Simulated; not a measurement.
# SbP2Sn8Cs, a composed functional: a self-consistent calculation at fixed positions

Program: an electronic-structure code (development build), plane waves with its own PAW datasets. The cell is a known structure type with other elements put in, then strained and with its atoms displaced. It was generated, and needn't be a real material.

## Input

Lengths are in Å, energies in eV and positions fractional. Keys for the starting density, mixing and convergence are left out.

```yaml
crystal:
  lattice:
    - [6.190846, -0.01625, -0.01393]
    - [-3.109496, 5.036143, 0.102389]
    - [-0.026639, 0.210706, 11.420746]
  atoms:
    - { symbol: Sb, position: [0.998363, 0.999802, 0.498996] }
    - { symbol: P, position: [0.339815, 0.669467, 0.687521] }
    - { symbol: P, position: [0.666017, 0.334092, 0.313236] }
    - { symbol: Sn, position: [0.343289, 0.671273, 0.849238] }
    - { symbol: Sn, position: [0.674741, 0.332351, 0.149165] }
    - { symbol: Sn, position: [0.35509, 0.06667, 0.378386] }
    - { symbol: Sn, position: [0.950957, 0.308355, 0.378198] }
    - { symbol: Sn, position: [0.702716, 0.649446, 0.377256] }
    - { symbol: Sn, position: [0.656427, 0.935699, 0.622655] }
    - { symbol: Sn, position: [0.051222, 0.709637, 0.620567] }
    - { symbol: Sn, position: [0.293582, 0.354032, 0.624557] }
    - { symbol: Cs, position: [0.004385, 0.004355, 0.999177] }
kpoints:
  mp_grid: { grid: [4, 4, 2], shift: [0.0, 0.0, 0.5] }
magnetization:
  spin_polarized: false
scf:
  occupations: { method: fermi_dirac }
  lower_state_search: "off"
hamiltonian:
  pseudopotentials: { kind: paw }
  xc: { exchange: r2scan, correlation: pbe }
basis:
  ecutwfc: 500
```

## Result

- Free energy: -61961.9012 eV per cell, -5163.4918 eV per atom (its zero depends on the PAW datasets)
- Energy extrapolated to zero smearing: -61961.7927 eV per cell
- Valence electrons: 146
- k-points at the start of the run: 16
- Spin: not polarised

Electrons near each atom are the smooth valence density's integral over a sphere (radii in Å: Sb 1.40, P 1.39, Sn 1.40, Cs 1.40). The spheres may overlap, only waves up to 11 Å⁻¹ are summed, and the values aren't ionic charges.

| Atom | Electrons |
|---|---|
| Sb 1 | 14.36 |
| P 2 | 8.16 |
| P 3 | 8.20 |
| Sn 4 | 12.92 |
| Sn 5 | 12.86 |
| Sn 6 | 13.11 |
| Sn 7 | 12.94 |
| Sn 8 | 13.06 |
| Sn 9 | 13.12 |
| Sn 10 | 12.89 |
| Sn 11 | 13.08 |
| Cs 12 | 6.70 |

Long-wave Fourier components of the smooth valence density, as its integral over the cell times exp(-iG·r), in electrons:

| h k l | d, Å | Re | Im |
|---|---|---|---|
| 0 0 1 | 11.415 | -51.6 | 0.14 |
| 0 0 2 | 5.707 | 8.63 | 0.17 |
| 1 -1 0 | 5.284 | 6.22 | 0.62 |
| 1 0 0 | 5.259 | 4.78 | 0.94 |
| 0 1 0 | 5.025 | 3.65 | 0.41 |
| 1 -1 -1 | 4.838 | 15.1 | -1.40 |
| 1 0 1 | 4.805 | 14.8 | -0.64 |
| 1 -1 1 | 4.753 | -42.1 | 1.97 |
| 1 0 -1 | 4.748 | -40.5 | 0.51 |
| 0 1 1 | 4.664 | -40.1 | 0.35 |
| 0 1 -1 | 4.537 | 16.8 | -1.40 |
| 1 -1 -2 | 3.923 | 22.3 | -0.29 |
| 1 0 2 | 3.898 | 24.4 | -1.38 |
| 0 1 2 | 3.844 | 17.8 | -0.66 |

This state isn't known to be the ground state.
